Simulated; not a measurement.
# Ce4S4, PBE: a self-consistent calculation at fixed positions

Program: an electronic-structure code (development build), plane waves with its own PAW datasets. The cell is strained, with displaced atoms. It was generated, and needn't be a real material.

## Input

Lengths are in Å, energies in eV and positions fractional. Keys for the starting density, mixing and convergence are left out.

```yaml
crystal:
  lattice:
    - [-2.936186, 2.895208, 5.710686]
    - [2.879773, -2.772355, 5.621053]
    - [2.975246, 2.901047, 0.01661]
  atoms:
    - { symbol: Ce, position: [0.992038, 0.015926, 0.99576] }
    - { symbol: Ce, position: [0.9914, 0.494338, 0.513402] }
    - { symbol: Ce, position: [0.48836, 0.002074, 0.509194] }
    - { symbol: Ce, position: [0.514498, 0.501346, 0.971661] }
    - { symbol: S, position: [0.223994, 0.266552, 0.975192] }
    - { symbol: S, position: [0.249596, 0.757484, 0.503293] }
    - { symbol: S, position: [0.767709, 0.248495, 0.437759] }
    - { symbol: S, position: [0.764942, 0.752126, 0.002294] }
kpoints:
  mp_grid: { grid: [3, 3, 4], shift: [0.0, 0.0, 0.0] }
magnetization:
  spin_polarized: false
scf:
  occupations: { method: fermi_dirac }
  lower_state_search: "off"
hamiltonian:
  pseudopotentials: { kind: paw }
  xc: pbe
basis:
  ecutwfc: 420
```

## Result

- Free energy: -29926.5504 eV per cell, -3740.8188 eV per atom (its zero depends on the PAW datasets)
- Energy extrapolated to zero smearing: -29926.1643 eV per cell
- Valence electrons: 72
- k-points at the start of the run: 19
- Spin: not polarised

Electrons near each atom are the smooth valence density's integral over a sphere (radii in Å: Ce 1.40, S 1.32). The spheres may overlap, only waves up to 11 Å⁻¹ are summed, and the values aren't ionic charges.

| Atom | Electrons |
|---|---|
| Ce 1 | 9.42 |
| Ce 2 | 9.43 |
| Ce 3 | 9.34 |
| Ce 4 | 9.35 |
| S 5 | 5.49 |
| S 6 | 5.43 |
| S 7 | 5.53 |
| S 8 | 5.46 |

Long-wave Fourier components of the smooth valence density, as its integral over the cell times exp(-iG·r), in electrons:

| h k l | d, Å | Re | Im |
|---|---|---|---|
| 1 0 0 | 6.669 | 1.96 | 1.21 |
| 0 1 0 | 6.529 | -0.22 | -1.33 |
| 1 1 0 | 5.665 | 0.01 | -3.18 |
| 0 0 1 | 4.154 | 0.18 | 1.57 |
| 1 -1 0 | 4.058 | -0.20 | 0.76 |
| 1 0 -1 | 3.552 | -1.22 | 2.11 |
| 0 1 1 | 3.546 | -1.18 | -1.59 |
| 1 0 1 | 3.501 | 2.43 | 0.51 |
| 0 1 -1 | 3.465 | 0.36 | 0.63 |
| 2 1 0 | 3.454 | -0.73 | 0.93 |
| 1 2 0 | 3.395 | -0.28 | 0.23 |
| 1 1 1 | 3.364 | 9.42 | -0.67 |
| 1 1 -1 | 3.336 | 9.15 | 1.87 |
| 2 0 0 | 3.334 | 9.18 | 1.20 |

This state isn't known to be the ground state.
